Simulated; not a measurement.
# TiC23, r2SCAN: a self-consistent calculation at fixed positions

Program: an electronic-structure code (development build), plane waves with its own PAW datasets. The cell is a crystal's, with a point defect. It was generated, and needn't be a real material.

## Input

Lengths are in Å, energies in eV and positions fractional. Keys for the starting density, mixing and convergence are left out.

```yaml
crystal:
  lattice:
    - [0.0, 3.56941862, 3.56941862]
    - [3.56941862, 0.0, 3.56941862]
    - [5.35412794, 5.35412794, 0.0]
  atoms:
    - { symbol: Ti, position: [0.0, 0.0, 0.0], spin: 1.0 }
    - { symbol: C, position: [0.0, 0.0, 0.333333333] }
    - { symbol: C, position: [0.0, 0.0, 0.666666667] }
    - { symbol: C, position: [0.0, 0.5, 0.0] }
    - { symbol: C, position: [0.0, 0.5, 0.333333333] }
    - { symbol: C, position: [0.0, 0.5, 0.666666667] }
    - { symbol: C, position: [0.5, 0.0, 0.0] }
    - { symbol: C, position: [0.5, 0.0, 0.333333333] }
    - { symbol: C, position: [0.5, 0.0, 0.666666667] }
    - { symbol: C, position: [0.5, 0.5, 0.0] }
    - { symbol: C, position: [0.5, 0.5, 0.333333333] }
    - { symbol: C, position: [0.5, 0.5, 0.666666667] }
    - { symbol: C, position: [0.129545514, 0.129545514, 0.086363676] }
    - { symbol: C, position: [0.125, 0.125, 0.416666667] }
    - { symbol: C, position: [0.129545514, 0.129545514, 0.740908972] }
    - { symbol: C, position: [0.129545514, 0.611363459, 0.086363676] }
    - { symbol: C, position: [0.125, 0.625, 0.416666667] }
    - { symbol: C, position: [0.125, 0.625, 0.75] }
    - { symbol: C, position: [0.611363459, 0.129545514, 0.086363676] }
    - { symbol: C, position: [0.625, 0.125, 0.416666667] }
    - { symbol: C, position: [0.625, 0.125, 0.75] }
    - { symbol: C, position: [0.625, 0.625, 0.083333333] }
    - { symbol: C, position: [0.625, 0.625, 0.416666667] }
    - { symbol: C, position: [0.625, 0.625, 0.75] }
kpoints:
  mp_grid: { grid: [5, 5, 3], shift: [0.5, 0.5, 0.0] }
magnetization:
  spin_polarized: true
scf:
  occupations: { method: fermi_dirac }
hamiltonian:
  pseudopotentials: { kind: paw }
  xc: r2scan
basis:
  ecutwfc: 500
total_charge: -1
```

## Result

- Free energy: -8256.8628 eV per cell, -344.0359 eV per atom (its zero depends on the PAW datasets)
- Energy extrapolated to zero smearing: -8256.8247 eV per cell
- Valence electrons: 105
- k-points at the start of the run: 24
- Spin: collinear, with every site's spin moment under 0.01 μB

Electrons near each atom are the smooth valence density's integral over a sphere (radii in Å: Ti 1.40, C 1.06). The spheres may overlap, only waves up to 11 Å⁻¹ are summed, and the values aren't ionic charges.

| Atom | Electrons |
|---|---|
| Ti 1 | 15.35 |
| C 2 | 4.77 |
| C 3 | 4.77 |
| C 4 | 4.78 |
| C 5 | 4.76 |
| C 6 | 4.76 |
| C 7 | 4.78 |
| C 8 | 4.76 |
| C 9 | 4.76 |
| C 10 | 4.78 |
| C 11 | 4.73 |
| C 12 | 4.74 |
| C 13 | 5.18 |
| C 14 | 4.75 |
| C 15 | 5.18 |
| C 16 | 5.18 |
| C 17 | 4.74 |
| C 18 | 4.74 |
| C 19 | 5.18 |
| C 20 | 4.74 |
| C 21 | 4.74 |
| C 22 | 4.74 |
| C 23 | 4.74 |
| C 24 | 4.74 |

Long-wave Fourier components of the smooth valence density, as its integral over the cell times exp(-iG·r), in electrons:

| h k l | d, Å | Re | Im |
|---|---|---|---|
| 0 0 1 | 6.182 | 7.03 | -0.23 |
| 1 1 1 | 4.372 | 6.26 | 0.32 |
| 1 0 1 | 4.122 | 5.92 | -0.09 |
| 0 1 1 | 4.122 | 5.92 | -0.09 |
| 0 1 0 | 4.122 | 6.22 | -0.52 |
| 1 0 0 | 4.122 | 6.22 | -0.52 |
| 1 1 2 | 3.569 | 5.78 | 0.46 |
| 1 1 0 | 3.569 | 5.38 | -0.01 |
| 0 0 2 | 3.091 | 5.43 | -0.70 |
| 0 1 2 | 2.999 | 4.83 | -0.06 |
| 1 0 2 | 2.999 | 4.83 | -0.06 |
| 1 0 -1 | 2.999 | 5.27 | -0.21 |
| 0 1 -1 | 2.999 | 5.27 | -0.21 |
| 1 1 3 | 2.524 | 4.84 | -0.01 |

This state isn't known to be the ground state.
